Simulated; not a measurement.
# Pb4F4Cl4, a composed functional: a self-consistent calculation at fixed positions

Program: an electronic-structure code (development build), plane waves with its own PAW datasets. The cell is a slab in vacuum. It was generated, and needn't be a real material.

## Input

Lengths are in Å, energies in eV and positions fractional. Keys for the starting density, mixing and convergence are left out.

```yaml
crystal:
  lattice:
    - [4.076425, 0.0, 0.0]
    - [0.086807, -7.235768, 0.0]
    - [0.0, 0.0, 23.16510524]
  atoms:
    - { symbol: Pb, position: [0.983247, 0.177934, 0.46220871] }
    - { symbol: Pb, position: [0.00303, 0.148238, 0.62964377] }
    - { symbol: Pb, position: [0.479442, 0.78309, 0.3733663] }
    - { symbol: Pb, position: [0.46496, 0.757025, 0.54668836] }
    - { symbol: F, position: [0.013965, 0.994875, 0.36910728] }
    - { symbol: F, position: [0.009312, 0.972097, 0.5416133] }
    - { symbol: F, position: [0.455915, 0.9623, 0.4634544] }
    - { symbol: F, position: [0.49687, 0.935836, 0.62966991] }
    - { symbol: Cl, position: [0.972194, 0.618151, 0.45877388] }
    - { symbol: Cl, position: [0.011332, 0.58893, 0.63306879] }
    - { symbol: Cl, position: [0.488467, 0.352043, 0.36693121] }
    - { symbol: Cl, position: [0.51712, 0.314503, 0.53979011] }
kpoints:
  mp_grid: { grid: [5, 3, 1], shift: [0.0, 0.5, 0.0] }
magnetization:
  spin_polarized: false
scf:
  occupations: { method: fermi_dirac }
  lower_state_search: "off"
hamiltonian:
  pseudopotentials: { kind: paw }
  xc: { exchange: r2scan, correlation: pbe }
efield:
  axis: 3
  dipole_correction: true
basis:
  ecutwfc: 500
```

## Result

- Free energy: -55259.8876 eV per cell, -4604.9906 eV per atom (its zero depends on the PAW datasets)
- Energy extrapolated to zero smearing: -55259.8876 eV per cell
- Valence electrons: 112
- k-points at the start of the run: 8
- Spin: not polarised

Electrons near each atom are the smooth valence density's integral over a sphere (radii in Å: Pb 1.40, F 0.96, Cl 1.28). The spheres may overlap, only waves up to 11 Å⁻¹ are summed, and the values aren't ionic charges.

| Atom | Electrons |
|---|---|
| Pb 1 | 11.75 |
| Pb 2 | 11.66 |
| Pb 3 | 11.66 |
| Pb 4 | 11.77 |
| F 5 | 6.69 |
| F 6 | 6.75 |
| F 7 | 6.74 |
| F 8 | 6.71 |
| Cl 9 | 6.24 |
| Cl 10 | 6.20 |
| Cl 11 | 6.19 |
| Cl 12 | 6.25 |

Long-wave Fourier components of the smooth valence density, as its integral over the cell times exp(-iG·r), in electrons:

| h k l | d, Å | Re | Im |
|---|---|---|---|
| 0 0 1 | 23.165 | -91.5 | 0.99 |
| 0 0 2 | 11.583 | 43.3 | -1.48 |
| 0 0 3 | 7.722 | 2.92 | 1.36 |
| 0 1 0 | 7.236 | 25.3 | 5.72 |
| 0 1 1 | 6.907 | -17.4 | -3.18 |
| 0 1 -1 | 6.907 | -24.4 | -6.06 |
| 0 1 2 | 6.137 | 6.76 | 0.01 |
| 0 1 -2 | 6.137 | 13.5 | 3.62 |
| 0 0 4 | 5.791 | -22.9 | -0.92 |
| 0 1 3 | 5.280 | -0.63 | 2.21 |
| 0 1 -3 | 5.280 | 2.22 | 0.71 |
| 0 0 5 | 4.633 | 13.5 | 0.50 |
| 0 1 4 | 4.521 | 2.73 | -2.63 |
| 0 1 -4 | 4.521 | -14.9 | -4.90 |

This state isn't known to be the ground state.
